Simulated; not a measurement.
# Co5Ce2B4, PBE: a self-consistent calculation at fixed positions

Program: an electronic-structure code (development build), plane waves with its own PAW datasets. The cell is a known structure type with other elements put in, then strained and with its atoms displaced. It was generated, and needn't be a real material.

## Input

Lengths are in Å, energies in eV and positions fractional. Keys for the starting density, mixing and convergence are left out.

```yaml
crystal:
  lattice:
    - [-5.32, 0.027141, -0.082789]
    - [2.746909, 0.124637, 5.755479]
    - [2.635477, 4.782612, 0.160354]
  atoms:
    - { symbol: Co, position: [0.210577, 0.472631, 0.488149] }
    - { symbol: Co, position: [0.737202, 0.487651, 0.517101] }
    - { symbol: Co, position: [0.935541, 0.987481, 0.477271] }
    - { symbol: Co, position: [0.508495, 0.010767, 0.509823] }
    - { symbol: Co, position: [0.483079, 0.988161, 0.982357] }
    - { symbol: Ce, position: [0.093768, 0.303704, 0.016358] }
    - { symbol: Ce, position: [0.85467, 0.712864, 0.031473] }
    - { symbol: B, position: [0.437456, 0.26196, 0.656539] }
    - { symbol: B, position: [0.776866, 0.240503, 0.345442] }
    - { symbol: B, position: [0.545836, 0.764379, 0.343673] }
    - { symbol: B, position: [0.215937, 0.726141, 0.721847] }
kpoints:
  mp_grid: { grid: [4, 3, 4], shift: [0.0, 0.5, 0.0] }
magnetization:
  spin_polarized: false
scf:
  occupations: { method: fermi_dirac }
  lower_state_search: "off"
hamiltonian:
  pseudopotentials: { kind: paw }
  xc: pbe
basis:
  ecutwfc: 420
```

## Result

- Free energy: -39408.5946 eV per cell, -3582.5995 eV per atom (its zero depends on the PAW datasets)
- Energy extrapolated to zero smearing: -39408.3606 eV per cell
- Valence electrons: 121
- k-points at the start of the run: 26
- Spin: not polarised

Electrons near each atom are the smooth valence density's integral over a sphere (radii in Å: Co 1.39, Ce 1.40, B 1.15). The spheres may overlap, only waves up to 11 Å⁻¹ are summed, and the values aren't ionic charges.

| Atom | Electrons |
|---|---|
| Co 1 | 17.22 |
| Co 2 | 17.16 |
| Co 3 | 17.20 |
| Co 4 | 17.06 |
| Co 5 | 17.01 |
| Ce 6 | 9.41 |
| Ce 7 | 9.35 |
| B 8 | 2.91 |
| B 9 | 3.06 |
| B 10 | 3.02 |
| B 11 | 2.73 |

Long-wave Fourier components of the smooth valence density, as its integral over the cell times exp(-iG·r), in electrons:

| h k l | d, Å | Re | Im |
|---|---|---|---|
| 0 1 0 | 5.707 | 10.5 | -2.32 |
| 0 0 1 | 4.792 | -33.1 | -1.10 |
| 1 -1 -1 | 4.367 | -12.3 | 1.69 |
| 1 -1 0 | 4.329 | -12.8 | 5.96 |
| 1 0 0 | 4.319 | -5.82 | 6.97 |
| 1 0 -1 | 4.215 | -7.16 | -1.35 |
| 0 1 1 | 3.762 | 10.5 | 5.01 |
| 0 1 -1 | 3.584 | 9.78 | 5.25 |
| 1 -2 -1 | 3.015 | -16.2 | -1.47 |
| 1 -2 0 | 2.955 | -19.3 | 0.92 |
| 1 1 0 | 2.945 | -22.7 | 3.73 |
| 1 1 -1 | 2.868 | -15.7 | -7.58 |
| 0 2 0 | 2.853 | 48.1 | 8.84 |
| 1 0 1 | 2.692 | -4.85 | -11.1 |

This state isn't known to be the ground state.
